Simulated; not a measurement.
# CrAg2S4Ba, a composed functional: a self-consistent calculation at fixed positions

Program: an electronic-structure code (development build), plane waves with its own PAW datasets. The cell is a known structure type with other elements put in, then strained and with its atoms displaced. It was generated, and needn't be a real material.

## Input

Lengths are in Å, energies in eV and positions fractional. Keys for the starting density, mixing and convergence are left out.

```yaml
crystal:
  lattice:
    - [-3.400218, 3.351142, 3.986439]
    - [3.363965, -3.420004, 4.014212]
    - [3.39117, 3.410956, -4.045088]
  atoms:
    - { symbol: Cr, position: [0.48775, 0.502131, 0.987752] }
    - { symbol: Ag, position: [0.723289, 0.245153, 0.465519] }
    - { symbol: Ag, position: [0.23113, 0.757817, 0.508029] }
    - { symbol: S, position: [0.514114, 0.544425, 0.362144] }
    - { symbol: S, position: [0.488962, 0.894438, 0.029333] }
    - { symbol: S, position: [0.181085, 0.185915, 0.645863] }
    - { symbol: S, position: [0.846712, 0.483501, 0.015471] }
    - { symbol: Ba, position: [0.001293, 0.010568, 0.03178] }
kpoints:
  mp_grid: { grid: [4, 4, 4], shift: [0.5, 0.5, 0.0] }
magnetization:
  spin_polarized: false
scf:
  occupations: { method: methfessel_paxton, width: 0.1771 }
  lower_state_search: "off"
hamiltonian:
  pseudopotentials: { kind: paw }
  xc: { exchange: { rpbe: 0.88, pbe: 0.12 }, correlation: vwn5 }
basis:
  ecutwfc: 420
```

## Result

- Free energy: -28426.2804 eV per cell, -3553.2851 eV per atom (its zero depends on the PAW datasets)
- Energy extrapolated to zero smearing: -28426.2728 eV per cell
- Valence electrons: 86
- k-points at the start of the run: 32
- Spin: not polarised

Electrons near each atom are the smooth valence density's integral over a sphere (radii in Å: Cr 1.40, Ag 1.40, S 1.32, Ba 1.40). The spheres may overlap, only waves up to 11 Å⁻¹ are summed, and the values aren't ionic charges.

| Atom | Electrons |
|---|---|
| Cr 1 | 14.06 |
| Ag 2 | 18.14 |
| Ag 3 | 18.05 |
| S 4 | 5.47 |
| S 5 | 5.57 |
| S 6 | 5.68 |
| S 7 | 5.47 |
| Ba 8 | 7.38 |

Long-wave Fourier components of the smooth valence density, as its integral over the cell times exp(-iG·r), in electrons:

| h k l | d, Å | Re | Im |
|---|---|---|---|
| 0 1 -1 | 5.208 | -6.39 | 1.13 |
| 1 0 -1 | 5.184 | -13.1 | 1.16 |
| 0 1 0 | 5.138 | -7.72 | -0.87 |
| 1 0 0 | 5.120 | -10.8 | -1.38 |
| 1 -1 0 | 4.785 | -11.5 | -3.33 |
| 0 0 1 | 4.772 | -10.5 | -4.10 |
| 1 1 -1 | 4.000 | -19.5 | -0.18 |
| 1 -1 1 | 3.381 | 32.2 | 7.14 |
| 1 -1 -1 | 3.377 | 31.9 | 1.13 |
| 1 1 -2 | 3.094 | 37.2 | -9.50 |
| 0 2 -1 | 3.078 | 40.7 | 5.91 |
| 2 0 -1 | 3.060 | 37.4 | 15.1 |
| 1 1 0 | 3.038 | 35.5 | -3.49 |
| 0 1 -2 | 2.844 | -9.46 | 8.68 |

This state isn't known to be the ground state.
